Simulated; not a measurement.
# F12Sn2Cu2, PBE +U: a self-consistent calculation at fixed positions

Program: an electronic-structure code (development build), plane waves with its own PAW datasets. The cell matches entry 8103869 of the Crystallography Open Database, at 0.980 times its volume per atom.

## Input

Lengths are in Å, energies in eV and positions fractional. Keys for the starting density, mixing and convergence are left out.

```yaml
crystal:
  lattice:
    - [3.2170383, 4.54473597, 0.0]
    - [-2.47895502, 1.49604255, 4.24052717]
    - [5.23629297, -3.04869341, 4.24052717]
  atoms:
    - { symbol: F, position: [0.4975, 0.6205, 0.2505] }
    - { symbol: F, position: [0.9975, 0.1205, 0.7505] }
    - { symbol: F, position: [0.0025, 0.8795, 0.2495] }
    - { symbol: F, position: [0.5025, 0.3795, 0.7495] }
    - { symbol: F, position: [0.1735, 0.7025, 0.5635] }
    - { symbol: F, position: [0.6735, 0.2025, 0.0635] }
    - { symbol: F, position: [0.3265, 0.7975, 0.9365] }
    - { symbol: F, position: [0.8265, 0.2975, 0.4365] }
    - { symbol: Sn, position: [0.0, 0.0, 0.5] }
    - { symbol: Sn, position: [0.5, 0.5, 0.0] }
    - { symbol: Cu, position: [0.0, 0.0, 0.0] }
    - { symbol: Cu, position: [0.5, 0.5, 0.5] }
    - { symbol: F, position: [0.1915, 0.3055, 0.0585] }
    - { symbol: F, position: [0.6915, 0.8055, 0.5585] }
    - { symbol: F, position: [0.3085, 0.1945, 0.4415] }
    - { symbol: F, position: [0.8085, 0.6945, 0.9415] }
kpoints:
  mp_grid: { grid: [3, 4, 3], shift: [0.0, 0.5, 0.5] }
magnetization:
  spin_polarized: true
scf:
  occupations: { method: fermi_dirac, width: 0.138 }
hamiltonian:
  pseudopotentials: { kind: paw }
  xc: pbe
  hubbard:
    projectors: all-electron-ortho-atomic
    sites: [{ species: Cu, l: d, u: 3.37, j: 0.61 }]
basis:
  ecutwfc: 420
```

## Result

- Free energy: -34997.9694 eV per cell, -2187.3731 eV per atom (its zero depends on the PAW datasets)
- Energy extrapolated to zero smearing: -34997.9649 eV per cell
- Valence electrons: 150
- k-points at the start of the run: 18 (the crystal's symmetry wasn't imposed)
- Spin: collinear
- Total spin moment of the cell: about 0.0 μB

Electrons near each atom are the smooth valence density's integral over a sphere (radii in Å: F 0.96, Sn 1.40, Cu 1.40). The spheres may overlap, only waves up to 11 Å⁻¹ are summed, and the values aren't ionic charges. The spin moments are the program's own, from other spheres that don't overlap.

| Atom | Electrons | Spin moment, μB |
|---|---|---|
| F 1 | 6.76 | 0.04 |
| F 2 | 6.76 | -0.04 |
| F 3 | 6.76 | -0.04 |
| F 4 | 6.76 | 0.04 |
| F 5 | 6.76 | 0.00 |
| F 6 | 6.76 | 0.00 |
| F 7 | 6.76 | 0.00 |
| F 8 | 6.76 | 0.00 |
| Sn 9 | 13.13 | 0.00 |
| Sn 10 | 13.13 | 0.00 |
| Cu 11 | 18.79 | -0.78 |
| Cu 12 | 18.79 | 0.78 |
| F 13 | 6.76 | -0.04 |
| F 14 | 6.76 | 0.04 |
| F 15 | 6.76 | 0.04 |
| F 16 | 6.76 | -0.04 |

Long-wave Fourier components of the smooth valence density, as its integral over the cell times exp(-iG·r), in electrons:

| h k l | d, Å | Re | Im |
|---|---|---|---|
| 1 0 1 | 4.598 | 9.72 | 0.00 |
| 1 0 -1 | 4.286 | 10.1 | 0.00 |
| 0 1 1 | 4.240 | 10.6 | 0.00 |
| 0 1 -1 | 4.183 | 11.8 | 0.00 |
| 1 -1 0 | 3.848 | 61.8 | 0.00 |
| 1 1 0 | 3.690 | 60.1 | 0.00 |
| 0 0 2 | 3.688 | 59.8 | 0.00 |
| 2 0 0 | 2.774 | 36.0 | 0.00 |
| 1 -1 2 | 2.717 | 31.0 | 0.00 |
| 1 1 2 | 2.689 | 32.0 | 0.00 |
| 1 -1 -2 | 2.611 | 18.1 | 0.00 |
| 0 2 0 | 2.565 | 10.1 | 0.00 |
| 1 1 -2 | 2.534 | 11.4 | 0.00 |
| 2 -1 1 | 2.397 | 16.5 | 0.00 |

This state isn't known to be the ground state.
